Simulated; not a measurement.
# Yb2Co2H2, r2SCAN +U: a self-consistent calculation at fixed positions

Program: an electronic-structure code (development build), plane waves with its own PAW datasets. The cell is a known structure type with other elements put in, at an estimated volume. It was generated, and needn't be a real material.

## Input

Lengths are in Å, energies in eV and positions fractional. Keys for the starting density, mixing and convergence are left out.

```yaml
crystal:
  lattice:
    - [4.12773774, 0.0, 0.0]
    - [-2.06386887, 3.57473, 0.0]
    - [0.0, 0.0, 5.189935]
  atoms:
    - { symbol: Yb, position: [0.3333, 0.6667, 0.75] }
    - { symbol: Yb, position: [0.6666, 0.3333, 0.25] }
    - { symbol: Co, position: [0.3333, 0.6667, 0.25] }
    - { symbol: Co, position: [0.6666, 0.3333, 0.75] }
    - { symbol: H, position: [0.0, 0.0, 0.0] }
    - { symbol: H, position: [0.0, 0.0, 0.5] }
kpoints:
  mp_grid: { grid: [5, 5, 4], shift: [0.0, 0.0, 0.0] }
magnetization:
  spin_polarized: false
scf:
  occupations: { method: methfessel_paxton, width: 0.011 }
hamiltonian:
  pseudopotentials: { kind: paw }
  xc: r2scan
  hubbard:
    projectors: atomic
    sites:
      - { species: Co, l: d, u_eff: 4.21 }
      - { species: Yb, l: f, u_eff: 3.51 }
basis:
  ecutwfc: 500
```

## Result

- Free energy: -37894.3103 eV per cell, -6315.7184 eV per atom (its zero depends on the PAW datasets)
- Energy extrapolated to zero smearing: -37894.3102 eV per cell
- Valence electrons: 84
- k-points at the start of the run: 27
- Spin: not polarised

Electrons near each atom are the smooth valence density's integral over a sphere (radii in Å: Yb 1.40, Co 1.39, H 0.66). The spheres may overlap, only waves up to 11 Å⁻¹ are summed, and the values aren't ionic charges.

| Atom | Electrons |
|---|---|
| Yb 1 | 22.60 |
| Yb 2 | 22.60 |
| Co 3 | 17.01 |
| Co 4 | 17.01 |
| H 5 | 0.51 |
| H 6 | 0.51 |

Eigenvalues of the Hubbard occupation matrices (for one spin):

- Yb 1 4f: 0.96 0.98 0.98 0.98 0.99 0.99 0.99
- Yb 2 4f: 0.96 0.98 0.98 0.98 0.99 0.99 0.99
- Co 3 3d: 0.81 0.83 0.90 0.91 0.94
- Co 4 3d: 0.81 0.83 0.90 0.91 0.94

Long-wave Fourier components of the smooth valence density, as its integral over the cell times exp(-iG·r), in electrons:

| h k l | d, Å | Re | Im |
|---|---|---|---|
| 0 1 0 | 3.575 | -30.4 | 0.00 |
| 1 0 0 | 3.575 | -30.4 | -0.01 |
| 1 -1 0 | 3.575 | -30.4 | -0.01 |
| 0 1 1 | 2.944 | -6.34 | 0.00 |
| 0 1 -1 | 2.944 | 6.34 | 0.00 |
| 1 0 1 | 2.944 | 6.34 | 0.00 |
| 1 0 -1 | 2.944 | -6.34 | 0.00 |
| 1 -1 1 | 2.944 | -6.34 | 0.00 |
| 1 -1 -1 | 2.944 | 6.34 | 0.00 |
| 0 0 2 | 2.595 | -52.4 | 0.00 |
| 0 1 2 | 2.100 | 23.5 | 0.00 |
| 0 1 -2 | 2.100 | 23.5 | 0.00 |
| 1 0 2 | 2.100 | 23.5 | 0.01 |
| 1 0 -2 | 2.100 | 23.5 | 0.01 |

This state isn't known to be the ground state.
